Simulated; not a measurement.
# Ca2Si4O10, r2SCAN: a self-consistent calculation at fixed positions

Program: an electronic-structure code (development build), plane waves with its own PAW datasets. The cell is strained, with displaced atoms. It was generated, and needn't be a real material.

## Input

Lengths are in Å, energies in eV and positions fractional. Keys for the starting density, mixing and convergence are left out.

```yaml
crystal:
  lattice:
    - [-6.600398, -0.015822, -0.059981]
    - [-1.242211, -4.328479, 2.935959]
    - [-1.221918, 4.256587, 2.841161]
  atoms:
    - { symbol: Ca, position: [0.761951, 0.864051, 0.6796] }
    - { symbol: Ca, position: [0.250719, 0.163048, 0.339956] }
    - { symbol: Si, position: [0.497875, 0.499301, 0.983595] }
    - { symbol: Si, position: [0.968431, 0.527804, 0.004842] }
    - { symbol: Si, position: [0.263965, 0.817533, 0.702298] }
    - { symbol: Si, position: [0.78262, 0.160072, 0.292781] }
    - { symbol: O, position: [0.236631, 0.430128, 0.067942] }
    - { symbol: O, position: [0.731569, 0.548256, 0.944851] }
    - { symbol: O, position: [0.079278, 0.119978, 0.755868] }
    - { symbol: O, position: [0.405522, 0.729741, 0.354453] }
    - { symbol: O, position: [0.907431, 0.891946, 0.243833] }
    - { symbol: O, position: [0.605413, 0.300432, 0.639434] }
    - { symbol: O, position: [0.610818, 0.210353, 0.112808] }
    - { symbol: O, position: [0.877914, 0.395419, 0.301866] }
    - { symbol: O, position: [0.430447, 0.807648, 0.893056] }
    - { symbol: O, position: [0.116177, 0.590096, 0.722292] }
kpoints:
  mp_grid: { grid: [3, 4, 4], shift: [0.5, 0.0, 0.0] }
magnetization:
  spin_polarized: false
scf:
  occupations: { method: fermi_dirac, width: 0.0383 }
  lower_state_search: "off"
hamiltonian:
  pseudopotentials: { kind: paw }
  xc: r2scan
total_charge: -1
basis:
  ecutwfc: 500
```

## Result

- Free energy: -11891.1913 eV per cell, -743.1995 eV per atom (its zero depends on the PAW datasets)
- Energy extrapolated to zero smearing: -11891.1831 eV per cell
- Valence electrons: 97
- k-points at the start of the run: 26
- Spin: not polarised

Electrons near each atom are the smooth valence density's integral over a sphere (radii in Å: Ca 1.40, Si 1.40, O 0.95). The spheres may overlap, only waves up to 11 Å⁻¹ are summed, and the values aren't ionic charges.

| Atom | Electrons |
|---|---|
| Ca 1 | 8.68 |
| Ca 2 | 8.69 |
| Si 3 | 6.57 |
| Si 4 | 5.68 |
| Si 5 | 6.19 |
| Si 6 | 8.53 |
| O 7 | 5.86 |
| O 8 | 6.11 |
| O 9 | 5.86 |
| O 10 | 5.90 |
| O 11 | 6.13 |
| O 12 | 5.98 |
| O 13 | 5.94 |
| O 14 | 6.01 |
| O 15 | 5.96 |
| O 16 | 5.94 |

Long-wave Fourier components of the smooth valence density, as its integral over the cell times exp(-iG·r), in electrons:

| h k l | d, Å | Re | Im |
|---|---|---|---|
| 1 0 0 | 6.095 | -0.04 | 2.50 |
| 0 1 0 | 4.856 | -3.28 | -1.78 |
| 0 0 1 | 4.755 | 5.19 | 0.04 |
| 1 1 0 | 4.575 | 0.31 | -1.22 |
| 1 0 1 | 4.506 | -5.33 | 1.13 |
| 0 1 -1 | 4.292 | 1.01 | 1.19 |
| 1 -1 1 | 3.516 | -2.82 | 0.96 |
| 1 1 -1 | 3.502 | 0.29 | -0.11 |
| 1 -1 0 | 3.317 | 0.65 | 1.89 |
| 1 0 -1 | 3.279 | -1.15 | 1.01 |
| 1 1 1 | 3.124 | -2.38 | 0.12 |
| 2 1 0 | 3.058 | -14.2 | 7.37 |
| 2 0 0 | 3.047 | -9.11 | -0.90 |
| 2 0 1 | 3.041 | 18.5 | -0.98 |

This state isn't known to be the ground state.
